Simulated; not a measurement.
# Cr2Mn2Hg2O8, PBEsol: a self-consistent calculation at fixed positions

Program: an electronic-structure code (development build), plane waves with its own PAW datasets. The cell is a known structure type with other elements put in, then strained and with its atoms displaced. It was generated, and needn't be a real material.

## Input

Lengths are in Å, energies in eV and positions fractional. Keys for the starting density, mixing and convergence are left out.

```yaml
crystal:
  lattice:
    - [3.232917, 4.842794, -0.016465]
    - [3.082179, -4.743745, -0.051698]
    - [0.075502, -0.025644, -7.009879]
  atoms:
    - { symbol: Cr, position: [0.338577, 0.693186, 0.258057] }
    - { symbol: Cr, position: [0.665707, 0.328992, 0.750295] }
    - { symbol: Mn, position: [0.022717, 0.01264, 0.478686] }
    - { symbol: Mn, position: [0.019882, 0.009749, 0.964737] }
    - { symbol: Hg, position: [0.611472, 0.341009, 0.253442] }
    - { symbol: Hg, position: [0.388785, 0.662885, 0.727794] }
    - { symbol: O, position: [0.747782, 0.778164, 0.740194] }
    - { symbol: O, position: [0.265837, 0.25788, 0.240579] }
    - { symbol: O, position: [0.754888, 0.688338, 0.274784] }
    - { symbol: O, position: [0.230222, 0.303505, 0.771149] }
    - { symbol: O, position: [0.255909, 0.743097, 0.517733] }
    - { symbol: O, position: [0.734073, 0.227768, 0.041099] }
    - { symbol: O, position: [0.804878, 0.292788, 0.429622] }
    - { symbol: O, position: [0.261237, 0.767173, 0.97661] }
kpoints:
  mp_grid: { grid: [4, 4, 3], shift: [0.5, 0.5, 0.0] }
magnetization:
  spin_polarized: false
scf:
  occupations: { method: fermi_dirac }
  lower_state_search: "off"
hamiltonian:
  pseudopotentials: { kind: paw }
  xc: pbesol
basis:
  ecutwfc: 420
```

## Result

- Free energy: -46227.5019 eV per cell, -3301.9644 eV per atom (its zero depends on the PAW datasets)
- Energy extrapolated to zero smearing: -46226.9541 eV per cell
- Valence electrons: 146
- k-points at the start of the run: 24
- Spin: not polarised

Electrons near each atom are the smooth valence density's integral over a sphere (radii in Å: Cr 1.40, Mn 1.40, Hg 1.40, O 0.95). The spheres may overlap, only waves up to 11 Å⁻¹ are summed, and the values aren't ionic charges.

| Atom | Electrons |
|---|---|
| Cr 1 | 12.99 |
| Cr 2 | 12.62 |
| Mn 3 | 13.71 |
| Mn 4 | 13.80 |
| Hg 5 | 20.17 |
| Hg 6 | 19.65 |
| O 7 | 5.55 |
| O 8 | 5.59 |
| O 9 | 5.61 |
| O 10 | 5.58 |
| O 11 | 5.71 |
| O 12 | 5.57 |
| O 13 | 5.67 |
| O 14 | 5.50 |

Long-wave Fourier components of the smooth valence density, as its integral over the cell times exp(-iG·r), in electrons:

| h k l | d, Å | Re | Im |
|---|---|---|---|
| 0 0 1 | 7.008 | -3.50 | -1.40 |
| 1 0 0 | 5.349 | -11.3 | -3.51 |
| 0 1 0 | 5.196 | -5.20 | -0.87 |
| 1 -1 0 | 4.791 | 6.44 | -0.50 |
| 1 0 1 | 4.281 | 5.41 | 1.89 |
| 1 0 -1 | 4.224 | -5.83 | -1.23 |
| 0 1 1 | 4.219 | -7.30 | -2.53 |
| 0 1 -1 | 4.131 | 15.2 | -6.20 |
| 1 -1 -1 | 3.970 | 16.8 | -6.09 |
| 1 -1 1 | 3.941 | -16.8 | 1.31 |
| 0 0 2 | 3.504 | -28.5 | 8.98 |
| 1 1 0 | 3.156 | 63.4 | -7.75 |
| 1 0 2 | 2.950 | 44.8 | 5.22 |
| 0 1 2 | 2.936 | 45.1 | 6.75 |

This state isn't known to be the ground state.
